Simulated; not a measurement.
# BeH, RPBE: a self-consistent calculation at fixed positions

Program: an electronic-structure code (development build), plane waves with its own PAW datasets. The cell is a known structure type with other elements put in, at an estimated volume. It was generated, and needn't be a real material.

## Input

Lengths are in Å, energies in eV and positions fractional. Keys for the starting density, mixing and convergence are left out.

```yaml
crystal:
  lattice:
    - [0.0, 1.955144, 1.955144]
    - [1.955144, 0.0, 1.955144]
    - [1.955144, 1.955144, 0.0]
  atoms:
    - { symbol: Be, position: [0.0, 0.0, 0.0] }
    - { symbol: H, position: [0.25, 0.25, 0.25] }
kpoints:
  mp_grid: { grid: [8, 8, 8], shift: [0.0, 0.0, 0.0] }
magnetization:
  spin_polarized: false
scf:
  occupations: { method: fermi_dirac, width: 0.0678 }
  lower_state_search: "off"
hamiltonian:
  pseudopotentials: { kind: paw }
  xc: rpbe
basis:
  ecutwfc: 420
```

## Result

- Free energy: -108.5201 eV per cell, -54.2601 eV per atom (its zero depends on the PAW datasets)
- Energy extrapolated to zero smearing: -108.5170 eV per cell
- Valence electrons: 3
- k-points at the start of the run: 29
- Spin: not polarised

Electrons near each atom are the smooth valence density's integral over a sphere (radii in Å: Be 1.31, H 0.66). The spheres may overlap, only waves up to 11 Å⁻¹ are summed, and the values aren't ionic charges.

| Atom | Electrons |
|---|---|
| Be 1 | 1.81 |
| H 2 | 0.69 |

Long-wave Fourier components of the smooth valence density, as its integral over the cell times exp(-iG·r), in electrons:

| h k l | d, Å | Re | Im |
|---|---|---|---|
| 0 1 0 | 2.258 | 0.11 | -0.49 |
| 1 0 0 | 2.258 | 0.11 | -0.49 |
| 0 0 1 | 2.258 | 0.11 | -0.49 |
| 1 1 1 | 2.258 | 0.11 | 0.49 |
| 0 1 1 | 1.955 | -0.44 | 0.00 |
| 1 0 1 | 1.955 | -0.44 | 0.00 |
| 1 1 0 | 1.955 | -0.44 | 0.00 |
| 1 -1 0 | 1.383 | 0.17 | 0.00 |
| 0 1 -1 | 1.383 | 0.17 | 0.00 |
| 1 0 -1 | 1.383 | 0.17 | 0.00 |
| 1 2 1 | 1.383 | 0.17 | 0.00 |
| 2 1 1 | 1.383 | 0.17 | 0.00 |
| 1 1 2 | 1.383 | 0.17 | 0.00 |
| 0 2 1 | 1.179 | -0.03 | 0.13 |

This state isn't known to be the ground state.
